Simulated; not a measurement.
# YbSi2, LDA +U: a self-consistent calculation at fixed positions

Program: an electronic-structure code (development build), plane waves with its own PAW datasets. The cell matches entry 1540298 of the Crystallography Open Database, at 1.035 times its volume per atom.

## Input

Lengths are in Å, energies in eV and positions fractional. Keys for the starting density, mixing and convergence are left out.

```yaml
crystal:
  lattice:
    - [3.81449565, 0.0, 0.0]
    - [-1.90724782, 3.30344832, 0.0]
    - [0.0, 0.0, 4.14526735]
  atoms:
    - { symbol: Yb, position: [0.0, 0.0, 0.0] }
    - { symbol: Si, position: [0.3333, 0.6667, 0.5] }
    - { symbol: Si, position: [0.6666, 0.3333, 0.5] }
kpoints:
  mp_grid: { grid: [5, 5, 4], shift: [0.0, 0.0, 0.5] }
magnetization:
  spin_polarized: false
scf:
  occupations: { method: fermi_dirac }
hamiltonian:
  pseudopotentials: { kind: paw }
  xc: lda
  hubbard:
    projectors: all-electron-ortho-atomic
    sites: [{ species: Yb, l: f, u_eff: 6.31 }]
basis:
  ecutwfc: 420
```

## Result

- Free energy: -14778.8152 eV per cell, -4926.2717 eV per atom (its zero depends on the PAW datasets)
- Energy extrapolated to zero smearing: -14778.7901 eV per cell
- Valence electrons: 32
- k-points at the start of the run: 18
- Spin: not polarised

Electrons near each atom are the smooth valence density's integral over a sphere (radii in Å: Yb 1.40, Si 1.40). The spheres may overlap, only waves up to 11 Å⁻¹ are summed, and the values aren't ionic charges.

| Atom | Electrons |
|---|---|
| Yb 1 | 22.30 |
| Si 2 | 3.92 |
| Si 3 | 3.92 |

Eigenvalues of the Hubbard occupation matrices (for one spin):

- Yb 1 4f: 0.98 0.98 0.99 0.99 0.99 0.99 0.99

Long-wave Fourier components of the smooth valence density, as its integral over the cell times exp(-iG·r), in electrons:

| h k l | d, Å | Re | Im |
|---|---|---|---|
| 0 0 1 | 4.145 | 15.2 | 0.00 |
| 1 0 0 | 3.303 | 16.0 | 0.00 |
| 1 -1 0 | 3.303 | 16.0 | 0.00 |
| 0 1 0 | 3.303 | 16.0 | 0.00 |
| 1 0 1 | 2.583 | 15.6 | 0.00 |
| 1 0 -1 | 2.583 | 15.6 | 0.00 |
| 1 -1 1 | 2.583 | 15.6 | 0.00 |
| 1 -1 -1 | 2.583 | 15.6 | 0.00 |
| 0 1 1 | 2.583 | 15.6 | 0.00 |
| 0 1 -1 | 2.583 | 15.6 | 0.00 |
| 0 0 2 | 2.073 | 12.6 | 0.00 |
| 2 -1 0 | 1.907 | 11.2 | 0.00 |
| 1 1 0 | 1.907 | 11.2 | 0.00 |
| 1 -2 0 | 1.907 | 11.2 | 0.00 |

This state isn't known to be the ground state.
